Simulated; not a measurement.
# Bi2Pb4Te2Se5, a composed functional: a self-consistent calculation at fixed positions

Program: an electronic-structure code (development build), plane waves with its own PAW datasets. The cell is a known structure type with other elements put in, at an estimated volume. It was generated, and needn't be a real material.

## Input

Lengths are in Å, energies in eV and positions fractional. Keys for the starting density, mixing and convergence are left out.

```yaml
crystal:
  lattice:
    - [2.186587, 3.787272, 0.0]
    - [-2.186587, 3.787272, 0.0]
    - [0.0, -2.524848, 24.540298]
  atoms:
    - { symbol: Bi, position: [0.54632, 0.54632, 0.63896] }
    - { symbol: Bi, position: [0.45368, 0.45368, 0.36104] }
    - { symbol: Pb, position: [0.92812, 0.92812, 0.78436] }
    - { symbol: Pb, position: [0.07188, 0.07188, 0.21564] }
    - { symbol: Pb, position: [0.3094, 0.3094, 0.9282] }
    - { symbol: Pb, position: [0.6906, 0.6906, 0.0718] }
    - { symbol: Te, position: [0.85456, 0.85456, 0.56368] }
    - { symbol: Te, position: [0.14544, 0.14544, 0.43632] }
    - { symbol: Se, position: [0.23765, 0.23765, 0.71295] }
    - { symbol: Se, position: [0.76235, 0.76235, 0.28705] }
    - { symbol: Se, position: [0.61879, 0.61879, 0.85637] }
    - { symbol: Se, position: [0.38121, 0.38121, 0.14363] }
    - { symbol: Se, position: [0.0, 0.0, 0.0] }
kpoints:
  mp_grid: { grid: [5, 5, 1], shift: [0.5, 0.5, 0.5] }
magnetization:
  spin_polarized: false
scf:
  occupations: { method: fermi_dirac }
  lower_state_search: "off"
hamiltonian:
  pseudopotentials: { kind: paw }
  xc: { exchange: { pbe: 0.57, slater: 0.43 }, correlation: lyp }
basis:
  ecutwfc: 420
```

## Result

- Free energy: -112136.7878 eV per cell, -8625.9068 eV per atom (its zero depends on the PAW datasets)
- Energy extrapolated to zero smearing: -112136.7858 eV per cell
- Valence electrons: 198
- k-points at the start of the run: 9
- Spin: not polarised

Electrons near each atom are the smooth valence density's integral over a sphere (radii in Å: Bi 1.40, Pb 1.40, Te 1.40, Se 1.40). The spheres may overlap, only waves up to 11 Å⁻¹ are summed, and the values aren't ionic charges.

| Atom | Electrons |
|---|---|
| Bi 1 | 12.66 |
| Bi 2 | 12.66 |
| Pb 3 | 11.88 |
| Pb 4 | 11.88 |
| Pb 5 | 11.87 |
| Pb 6 | 11.87 |
| Te 7 | 14.02 |
| Te 8 | 14.02 |
| Se 9 | 14.97 |
| Se 10 | 14.97 |
| Se 11 | 14.97 |
| Se 12 | 14.97 |
| Se 13 | 14.98 |

Long-wave Fourier components of the smooth valence density, as its integral over the cell times exp(-iG·r), in electrons:

| h k l | d, Å | Re | Im |
|---|---|---|---|
| 0 0 1 | 24.540 | 10.8 | 0.00 |
| 0 0 2 | 12.270 | -10.7 | 0.00 |
| 0 0 3 | 8.180 | 10.0 | 0.00 |
| 0 0 4 | 6.135 | -8.56 | 0.00 |
| 0 0 5 | 4.908 | 6.82 | 0.00 |
| 0 0 6 | 4.090 | -4.71 | 0.00 |
| 1 1 -1 | 3.782 | 0.98 | 0.00 |
| 0 1 0 | 3.782 | 0.98 | 0.00 |
| 1 0 0 | 3.782 | 0.98 | 0.00 |
| 1 1 0 | 3.767 | -1.79 | 0.00 |
| 0 1 -1 | 3.767 | -1.79 | 0.00 |
| 1 0 -1 | 3.767 | -1.79 | 0.00 |
| 0 1 1 | 3.710 | -3.06 | 0.00 |
| 1 0 1 | 3.710 | -3.06 | 0.00 |

This state isn't known to be the ground state.
